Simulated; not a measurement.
# Ag2Yb4Se8, PBE: a self-consistent calculation at fixed positions

Program: an electronic-structure code (development build), plane waves with its own PAW datasets. The cell is a known structure type with other elements put in, then strained and with its atoms displaced. It was generated, and needn't be a real material.

## Input

Lengths are in Å, energies in eV and positions fractional. Keys for the starting density, mixing and convergence are left out.

```yaml
crystal:
  lattice:
    - [-0.01549, 5.87153, 5.872644]
    - [5.894234, -0.019627, 5.876781]
    - [5.891689, 5.873123, -0.017082]
  atoms:
    - { symbol: Ag, position: [0.976034, 0.039135, 0.970007] }
    - { symbol: Ag, position: [0.219408, 0.258378, 0.255609] }
    - { symbol: Yb, position: [0.605354, 0.649557, 0.612649] }
    - { symbol: Yb, position: [0.124734, 0.616938, 0.654423] }
    - { symbol: Yb, position: [0.641438, 0.64903, 0.099885] }
    - { symbol: Yb, position: [0.564465, 0.139644, 0.658094] }
    - { symbol: Se, position: [0.382258, 0.415131, 0.353365] }
    - { symbol: Se, position: [0.384954, 0.859145, 0.941804] }
    - { symbol: Se, position: [0.321098, 0.372823, 0.913517] }
    - { symbol: Se, position: [0.852908, 0.428125, 0.892121] }
    - { symbol: Se, position: [0.855031, 0.375547, 0.341829] }
    - { symbol: Se, position: [0.866065, 0.876537, 0.860804] }
    - { symbol: Se, position: [0.354929, 0.903816, 0.360246] }
    - { symbol: Se, position: [0.827564, 0.878746, 0.424779] }
kpoints:
  mp_grid: { grid: [3, 3, 3], shift: [0.5, 0.5, 0.5] }
magnetization:
  spin_polarized: false
scf:
  occupations: { method: fermi_dirac }
  lower_state_search: "off"
hamiltonian:
  pseudopotentials: { kind: paw }
  xc: pbe
basis:
  ecutwfc: 420
```

## Result

- Free energy: -114125.7241 eV per cell, -8151.8374 eV per atom (its zero depends on the PAW datasets)
- Energy extrapolated to zero smearing: -114125.3265 eV per cell
- Valence electrons: 262
- k-points at the start of the run: 14
- Spin: not polarised

Electrons near each atom are the smooth valence density's integral over a sphere (radii in Å: Ag 1.40, Yb 1.40, Se 1.40). The spheres may overlap, only waves up to 11 Å⁻¹ are summed, and the values aren't ionic charges.

| Atom | Electrons |
|---|---|
| Ag 1 | 17.88 |
| Ag 2 | 18.20 |
| Yb 3 | 21.91 |
| Yb 4 | 22.00 |
| Yb 5 | 22.27 |
| Yb 6 | 21.93 |
| Se 7 | 14.93 |
| Se 8 | 15.08 |
| Se 9 | 15.15 |
| Se 10 | 15.11 |
| Se 11 | 14.99 |
| Se 12 | 15.09 |
| Se 13 | 15.01 |
| Se 14 | 14.96 |

Long-wave Fourier components of the smooth valence density, as its integral over the cell times exp(-iG·r), in electrons:

| h k l | d, Å | Re | Im |
|---|---|---|---|
| 0 1 0 | 6.810 | -16.1 | 16.9 |
| 0 0 1 | 6.806 | 1.23 | 14.7 |
| 1 0 0 | 6.803 | -17.7 | 11.9 |
| 1 1 1 | 6.780 | -34.1 | -23.6 |
| 0 1 1 | 5.901 | -11.6 | 1.32 |
| 1 1 0 | 5.883 | -19.6 | -5.72 |
| 1 0 1 | 5.882 | 2.10 | 5.36 |
| 1 -1 0 | 4.172 | 30.6 | 10.3 |
| 1 0 -1 | 4.171 | 32.1 | -1.49 |
| 0 1 -1 | 4.167 | 27.4 | -5.98 |
| 1 2 1 | 4.162 | 32.0 | 9.01 |
| 1 1 2 | 4.159 | 22.8 | -9.33 |
| 2 1 1 | 4.152 | 28.2 | 21.1 |
| 1 -1 -1 | 3.560 | 21.5 | 35.8 |

This state isn't known to be the ground state.
